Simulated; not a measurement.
# Co2Se4, ωPBEh: a self-consistent calculation at fixed positions

Program: an electronic-structure code (development build), plane waves with its own PAW datasets. The cell is a known structure type with other elements put in, then strained and with its atoms displaced. It was generated, and needn't be a real material.

## Input

Lengths are in Å, energies in eV and positions fractional. Keys for the starting density, mixing and convergence are left out.

```yaml
crystal:
  lattice:
    - [3.587151, 0.04412, 0.044669]
    - [0.059127, 4.720503, 0.096195]
    - [0.071408, 0.114747, 5.551332]
  atoms:
    - { symbol: Co, position: [0.042056, 0.009229, 0.002], spin: 3.0 }
    - { symbol: Co, position: [0.46518, 0.520783, 0.448408], spin: 3.0 }
    - { symbol: Se, position: [0.001861, 0.196559, 0.346647] }
    - { symbol: Se, position: [0.482104, 0.303955, 0.874149] }
    - { symbol: Se, position: [0.995494, 0.778362, 0.642284] }
    - { symbol: Se, position: [0.48846, 0.707897, 0.143476] }
kpoints:
  mp_grid: { grid: [5, 4, 3], shift: [0, 0, 0] }
magnetization:
  spin_polarized: true
scf:
  occupations: { method: fermi_dirac }
hamiltonian:
  pseudopotentials: { kind: paw }
  xc: wpbeh
basis:
  ecutwfc: 420
```

## Result

- Free energy: -32129.6089 eV per cell, -5354.9348 eV per atom (its zero depends on the PAW datasets)
- Energy extrapolated to zero smearing: -32129.5921 eV per cell
- Valence electrons: 98
- k-points at the start of the run: 31
- Spin: collinear
- Total spin moment of the cell: about 2.0 μB

Electrons near each atom are the smooth valence density's integral over a sphere (radii in Å: Co 1.39, Se 1.40). The spheres may overlap, only waves up to 11 Å⁻¹ are summed, and the values aren't ionic charges. The spin moments are the program's own, from other spheres that don't overlap.

| Atom | Electrons | Spin moment, μB |
|---|---|---|
| Co 1 | 17.53 | 1.00 |
| Co 2 | 17.76 | 1.08 |
| Se 3 | 15.38 | -0.03 |
| Se 4 | 15.27 | -0.04 |
| Se 5 | 15.17 | 0.00 |
| Se 6 | 15.95 | -0.03 |

Long-wave Fourier components of the smooth valence density, as the integral over the cell of the density times exp(-iG·r), in electrons:

| h k l | d, Å | Re | Im |
|---|---|---|---|
| 0 0 1 | 5.547 | 2.57 | -6.72 |
| 0 1 0 | 4.716 | -1.05 | 1.89 |
| 0 1 1 | 3.667 | 17.5 | -2.03 |
| 1 0 0 | 3.586 | -0.07 | -8.59 |
| 0 1 -1 | 3.523 | 18.9 | -6.39 |
| 1 0 1 | 3.045 | -4.42 | 1.99 |
| 1 0 -1 | 2.978 | -2.26 | -6.28 |
| 1 1 0 | 2.888 | 34.9 | -2.12 |
| 1 -1 0 | 2.822 | 35.7 | 2.15 |
| 0 0 2 | 2.773 | 13.5 | 6.94 |
| 1 1 1 | 2.610 | -28.1 | -10.8 |
| 1 -1 -1 | 2.520 | -27.4 | -2.40 |
| 1 1 -1 | 2.516 | 29.1 | 1.76 |
| 1 -1 1 | 2.510 | 31.3 | -8.83 |

This state isn't known to be the ground state.
